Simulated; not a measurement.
# Eu4Si4K4S16, PBE: a self-consistent calculation at fixed positions

Program: an electronic-structure code (development build), plane waves with its own PAW datasets. The cell is strained, with displaced atoms. It was generated, and needn't be a real material.

## Input

Lengths are in Å, energies in eV and positions fractional. Keys for the starting density, mixing and convergence are left out.

```yaml
crystal:
  lattice:
    - [8.73818, 0.322444, -8.250884]
    - [0.005512, 6.658353, -0.254145]
    - [3.864166, -0.311681, 8.463498]
  atoms:
    - { symbol: Eu, position: [0.425011, 0.196863, 0.868332] }
    - { symbol: Eu, position: [0.9078, 0.205303, 0.364019] }
    - { symbol: Eu, position: [0.095931, 0.694133, 0.652156] }
    - { symbol: Eu, position: [0.594981, 0.705742, 0.138825] }
    - { symbol: Si, position: [0.196022, 0.169636, 0.515384] }
    - { symbol: Si, position: [0.710278, 0.19058, 0.015657] }
    - { symbol: Si, position: [0.303508, 0.663609, 0.989209] }
    - { symbol: Si, position: [0.814687, 0.659539, 0.470664] }
    - { symbol: K, position: [0.139559, 0.205521, 0.073087] }
    - { symbol: K, position: [0.639272, 0.183234, 0.579995] }
    - { symbol: K, position: [0.348339, 0.676453, 0.41139] }
    - { symbol: K, position: [0.845908, 0.6968, 0.921239] }
    - { symbol: S, position: [0.37583, 0.95431, 0.085935] }
    - { symbol: S, position: [0.874688, 0.943849, 0.604161] }
    - { symbol: S, position: [0.102274, 0.41785, 0.399215] }
    - { symbol: S, position: [0.620133, 0.448212, 0.895212] }
    - { symbol: S, position: [0.407893, 0.426273, 0.136559] }
    - { symbol: S, position: [0.894369, 0.427912, 0.623241] }
    - { symbol: S, position: [0.099882, 0.952273, 0.387177] }
    - { symbol: S, position: [0.612302, 0.94047, 0.876846] }
    - { symbol: S, position: [0.384311, 0.191056, 0.537544] }
    - { symbol: S, position: [0.876248, 0.166104, 0.034581] }
    - { symbol: S, position: [0.132313, 0.700566, 0.952556] }
    - { symbol: S, position: [0.634387, 0.662866, 0.459484] }
    - { symbol: S, position: [0.323611, 0.615773, 0.759014] }
    - { symbol: S, position: [0.825698, 0.640604, 0.255113] }
    - { symbol: S, position: [0.177921, 0.124982, 0.740903] }
    - { symbol: S, position: [0.673423, 0.123482, 0.22799] }
kpoints:
  mp_grid: { grid: [2, 3, 2], shift: [0.5, 0.5, 0.5] }
magnetization:
  spin_polarized: false
scf:
  occupations: { method: fermi_dirac }
  lower_state_search: "off"
hamiltonian:
  pseudopotentials: { kind: paw }
  xc: pbe
basis:
  ecutwfc: 420
```

## Result

- Free energy: -58202.7241 eV per cell, -2078.6687 eV per atom (its zero depends on the PAW datasets)
- Energy extrapolated to zero smearing: -58201.0361 eV per cell
- Valence electrons: 216
- k-points at the start of the run: 6
- Spin: not polarised

Electrons near each atom are the smooth valence density's integral over a sphere (radii in Å: Eu 1.40, Si 1.40, K 1.40, S 1.32). The spheres may overlap, only waves up to 11 Å⁻¹ are summed, and the values aren't ionic charges.

| Atom | Electrons |
|---|---|
| Eu 1 | 14.66 |
| Eu 2 | 14.72 |
| Eu 3 | 14.71 |
| Eu 4 | 14.68 |
| Si 5 | 4.21 |
| Si 6 | 4.24 |
| Si 7 | 4.11 |
| Si 8 | 4.17 |
| K 9 | 7.81 |
| K 10 | 7.83 |
| K 11 | 7.81 |
| K 12 | 7.83 |
| S 13 | 5.39 |
| S 14 | 5.35 |
| S 15 | 5.50 |
| S 16 | 5.43 |
| S 17 | 5.35 |
| S 18 | 5.42 |
| S 19 | 5.57 |
| S 20 | 5.43 |
| S 21 | 5.34 |
| S 22 | 5.56 |
| S 23 | 5.57 |
| S 24 | 5.39 |
| S 25 | 5.39 |
| S 26 | 5.52 |
| S 27 | 5.35 |
| S 28 | 5.37 |

Long-wave Fourier components of the smooth valence density, as its integral over the cell times exp(-iG·r), in electrons:

| h k l | d, Å | Re | Im |
|---|---|---|---|
| 1 0 0 | 11.371 | -0.41 | 2.92 |
| 0 0 1 | 8.797 | 1.95 | 1.01 |
| 1 0 -1 | 8.379 | -51.5 | 0.54 |
| 0 1 0 | 6.644 | -0.09 | -2.59 |
| 1 0 1 | 6.078 | -10.7 | 0.90 |
| 1 1 0 | 5.822 | -0.21 | 1.76 |
| 2 0 0 | 5.686 | 2.93 | -1.98 |
| 2 0 -1 | 5.677 | -3.45 | -1.83 |
| 1 -1 0 | 5.655 | 0.15 | 0.64 |
| 0 1 -1 | 5.444 | 3.57 | 1.52 |
| 1 1 -1 | 5.409 | 22.9 | 6.17 |
| 0 1 1 | 5.171 | 1.26 | 2.97 |
| 1 -1 -1 | 5.024 | -21.4 | 8.14 |
| 1 0 -2 | 4.633 | -0.97 | 0.06 |

This state isn't known to be the ground state.
